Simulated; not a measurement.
# Ga6La6Mg6, r2SCAN: a self-consistent calculation at fixed positions

Program: an electronic-structure code (development build), plane waves with its own PAW datasets. The cell is a crystal's, with a point defect. It was generated, and needn't be a real material.

## Input

Lengths are in Å, energies in eV and positions fractional. Keys for the starting density, mixing and convergence are left out.

```yaml
crystal:
  lattice:
    - [7.859009, -0.01771, 0.04691]
    - [-3.916481, 6.766888, 4.612639]
    - [3.973202, -6.803546, 4.712058]
  atoms:
    - { symbol: Ga, position: [0.332959, 0.095649, 0.425158] }
    - { symbol: La, position: [0.336847, 0.593702, 0.918477] }
    - { symbol: Ga, position: [0.678055, 0.424464, 0.086563] }
    - { symbol: Ga, position: [0.663698, 0.91904, 0.581187] }
    - { symbol: Ga, position: [0.996811, 0.99448, 0.989576] }
    - { symbol: Ga, position: [0.984584, 0.493711, 0.498234] }
    - { symbol: Mg, position: [0.230087, 0.245805, 0.243895] }
    - { symbol: Mg, position: [0.236795, 0.740838, 0.740976] }
    - { symbol: Mg, position: [0.757811, 0.125938, 0.366483] }
    - { symbol: Mg, position: [0.762979, 0.622684, 0.870021] }
    - { symbol: Mg, position: [0.998893, 0.370146, 0.127856] }
    - { symbol: Mg, position: [0.999224, 0.864641, 0.621687] }
    - { symbol: La, position: [0.568673, 0.992555, 0.995742] }
    - { symbol: La, position: [0.576248, 0.500557, 0.490447] }
    - { symbol: La, position: [0.414326, 0.699606, 0.291066] }
    - { symbol: Ga, position: [0.420589, 0.200282, 0.791292] }
    - { symbol: La, position: [0.016858, 0.791295, 0.213117] }
    - { symbol: La, position: [0.003572, 0.276364, 0.705533] }
kpoints:
  mp_grid: { grid: [3, 3, 3], shift: [0.0, 0.5, 0.0] }
magnetization:
  spin_polarized: false
scf:
  occupations: { method: fermi_dirac }
  lower_state_search: "off"
hamiltonian:
  pseudopotentials: { kind: paw }
  xc: r2scan
basis:
  ecutwfc: 500
```

## Result

- Free energy: -71892.4678 eV per cell, -3994.0260 eV per atom (its zero depends on the PAW datasets)
- Energy extrapolated to zero smearing: -71892.2713 eV per cell
- Valence electrons: 204
- k-points at the start of the run: 14
- Spin: not polarised

Electrons near each atom are the smooth valence density's integral over a sphere (radii in Å: Ga 1.40, La 1.40, Mg 1.40). The spheres may overlap, only waves up to 11 Å⁻¹ are summed, and the values aren't ionic charges.

| Atom | Electrons |
|---|---|
| Ga 1 | 11.92 |
| La 2 | 8.47 |
| Ga 3 | 11.92 |
| Ga 4 | 11.91 |
| Ga 5 | 11.85 |
| Ga 6 | 11.93 |
| Mg 7 | 8.82 |
| Mg 8 | 8.90 |
| Mg 9 | 8.79 |
| Mg 10 | 8.84 |
| Mg 11 | 8.89 |
| Mg 12 | 8.83 |
| La 13 | 8.18 |
| La 14 | 8.18 |
| La 15 | 8.16 |
| Ga 16 | 11.58 |
| La 17 | 8.19 |
| La 18 | 8.16 |

Long-wave Fourier components of the smooth valence density, as the integral over the cell of the density times exp(-iG·r), in electrons:

| h k l | d, Å | Re | Im |
|---|---|---|---|
| 0 0 1 | 7.710 | -2.93 | 1.35 |
| 0 1 0 | 7.654 | 3.22 | -3.92 |
| 1 -1 1 | 6.811 | 10.7 | -2.73 |
| 1 0 0 | 6.785 | 7.01 | 1.05 |
| 0 1 -1 | 6.776 | 5.94 | -5.85 |
| 1 0 1 | 6.045 | 1.34 | -0.74 |
| 1 -1 0 | 5.974 | -0.30 | -7.59 |
| 0 1 1 | 4.662 | -22.8 | 3.85 |
| 1 -1 2 | 4.530 | 5.85 | 2.69 |
| 1 1 0 | 4.492 | -6.64 | -1.56 |
| 1 0 -1 | 4.485 | 0.67 | 5.16 |
| 1 -2 1 | 4.478 | -2.24 | 6.31 |
| 0 1 -2 | 4.078 | -2.50 | -1.42 |
| 0 2 -1 | 4.053 | -3.31 | 7.81 |

This state isn't known to be the ground state.
